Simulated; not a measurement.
# U2Sb2, PBE +U: a self-consistent calculation at fixed positions

Program: an electronic-structure code (development build), plane waves with its own PAW datasets. The cell is a known structure type with other elements put in, at an estimated volume. It was generated, and needn't be a real material.

## Input

Lengths are in Å, energies in eV and positions fractional. Keys for the starting density, mixing and convergence are left out.

```yaml
crystal:
  lattice:
    - [3.13249642, 3.13249642, 0.0]
    - [-3.13249642, 3.13249642, 0.0]
    - [0.0, 0.0, 6.26499284]
  atoms:
    - { symbol: U, position: [0.0, 0.0, 0.0], spin: 3.0 }
    - { symbol: U, position: [0.5, 0.5, 0.5], spin: 3.0 }
    - { symbol: Sb, position: [0.0, 0.0, 0.5] }
    - { symbol: Sb, position: [0.5, 0.5, 0.0] }
kpoints:
  mp_grid: { grid: [4, 4, 3], shift: [0.5, 0.5, 0.5] }
magnetization:
  spin_polarized: true
scf:
  occupations: { method: fermi_dirac, width: 0.035 }
hamiltonian:
  pseudopotentials: { kind: paw }
  xc: pbe
  hubbard:
    projectors: all-electron-ortho-atomic
    sites: [{ species: U, l: f, u_eff: 2.67 }]
basis:
  ecutwfc: 420
```

## Result

- Free energy: -41149.3092 eV per cell, -10287.3273 eV per atom (its zero depends on the PAW datasets)
- Energy extrapolated to zero smearing: -41149.3088 eV per cell
- Valence electrons: 58
- k-points at the start of the run: 24 (the crystal's symmetry wasn't imposed)
- Spin: collinear
- Total spin moment of the cell: about 6.0 μB

Electrons near each atom are the smooth valence density's integral over a sphere (radii in Å: U 1.40, Sb 1.40). The spheres may overlap, only waves up to 11 Å⁻¹ are summed, and the values aren't ionic charges. The spin moments are the program's own, from other spheres that don't overlap.

| Atom | Electrons | Spin moment, μB |
|---|---|---|
| U 1 | 10.91 | 2.71 |
| U 2 | 10.91 | 2.71 |
| Sb 3 | 13.37 | -0.06 |
| Sb 4 | 13.37 | -0.06 |

Long-wave Fourier components of the smooth valence density, as the integral over the cell of the density times exp(-iG·r), in electrons:

| h k l | d, Å | Re | Im |
|---|---|---|---|
| 0 1 1 | 3.617 | -6.23 | 0.00 |
| 0 1 -1 | 3.617 | -6.21 | 0.00 |
| 1 0 1 | 3.617 | -6.25 | 0.00 |
| 1 0 -1 | 3.617 | -6.23 | 0.00 |
| 0 0 2 | 3.132 | 30.3 | 0.00 |
| 1 1 0 | 3.132 | 30.3 | 0.00 |
| 1 -1 0 | 3.132 | 30.3 | 0.00 |
| 0 2 0 | 2.215 | 19.1 | 0.00 |
| 1 1 2 | 2.215 | 19.0 | 0.00 |
| 1 1 -2 | 2.215 | 19.0 | 0.00 |
| 1 -1 2 | 2.215 | 19.1 | 0.00 |
| 1 -1 -2 | 2.215 | 19.1 | 0.00 |
| 2 0 0 | 2.215 | 19.1 | 0.00 |
| 0 1 3 | 1.889 | -7.12 | 0.00 |

This state isn't known to be the ground state. An open f shell has many self-consistent states, and a run often ends in a higher one.
